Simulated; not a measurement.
# CdO6TeSr2, PBE: a self-consistent calculation at fixed positions

Program: an electronic-structure code (development build), plane waves with its own PAW datasets. The cell is a known structure type with other elements put in, then strained and with its atoms displaced. It was generated, and needn't be a real material.

## Input

Lengths are in Å, energies in eV and positions fractional. Keys for the starting density, mixing and convergence are left out.

```yaml
crystal:
  lattice:
    - [0.000402, 5.648015, -0.005761]
    - [5.685233, 0.000402, 0.000622]
    - [2.842337, 2.828662, -4.393176]
  atoms:
    - { symbol: Cd, position: [0.974242, 0.992254, 0.026801] }
    - { symbol: O, position: [0.247963, 0.210726, 0.997551] }
    - { symbol: O, position: [0.282929, 0.766606, 0.983476] }
    - { symbol: O, position: [0.749315, 0.778904, 0.943708] }
    - { symbol: O, position: [0.700437, 0.239247, 0.017295] }
    - { symbol: Te, position: [0.499197, 0.553741, 0.976327] }
    - { symbol: O, position: [0.320972, 0.261987, 0.424387] }
    - { symbol: O, position: [0.684066, 0.701125, 0.615702] }
    - { symbol: Sr, position: [0.74156, 0.215749, 0.516866] }
    - { symbol: Sr, position: [0.231387, 0.723737, 0.510141] }
kpoints:
  mp_grid: { grid: [4, 4, 4], shift: [0.5, 0.0, 0.5] }
magnetization:
  spin_polarized: false
scf:
  occupations: { method: fermi_dirac }
  lower_state_search: "off"
hamiltonian:
  pseudopotentials: { kind: paw }
  xc: pbe
basis:
  ecutwfc: 420
```

## Result

- Free energy: -25725.2447 eV per cell, -2572.5245 eV per atom (its zero depends on the PAW datasets)
- Energy extrapolated to zero smearing: -25725.2441 eV per cell
- Valence electrons: 92
- k-points at the start of the run: 32
- Spin: not polarised

Electrons near each atom are the smooth valence density's integral over a sphere (radii in Å: Cd 1.40, O 0.95, Te 1.40, Sr 1.40). The spheres may overlap, only waves up to 11 Å⁻¹ are summed, and the values aren't ionic charges.

| Atom | Electrons |
|---|---|
| Cd 1 | 19.27 |
| O 2 | 5.69 |
| O 3 | 5.92 |
| O 4 | 5.88 |
| O 5 | 5.67 |
| Te 6 | 16.63 |
| O 7 | 5.63 |
| O 8 | 6.08 |
| Sr 9 | 8.00 |
| Sr 10 | 7.95 |

Long-wave Fourier components of the smooth valence density, as its integral over the cell times exp(-iG·r), in electrons:

| h k l | d, Å | Re | Im |
|---|---|---|---|
| 0 1 0 | 4.773 | 6.75 | 4.45 |
| 0 1 1 | 4.772 | 0.41 | 0.33 |
| 1 0 1 | 4.755 | -1.42 | -2.06 |
| 1 0 0 | 4.746 | -2.66 | 2.58 |
| 0 0 1 | 4.391 | 27.0 | 3.17 |
| 1 1 1 | 4.007 | 25.0 | -6.03 |
| 1 -1 0 | 4.007 | 23.9 | 4.52 |
| 1 -1 1 | 2.962 | 21.2 | 4.68 |
| 1 1 2 | 2.962 | 24.6 | -3.20 |
| 1 1 0 | 2.958 | 22.7 | 1.53 |
| 1 -1 -1 | 2.957 | 24.9 | 2.78 |
| 0 2 1 | 2.843 | 20.3 | -3.71 |
| 2 0 1 | 2.824 | 21.9 | 0.30 |
| 0 1 -1 | 2.603 | 14.6 | 7.35 |

This state isn't known to be the ground state.
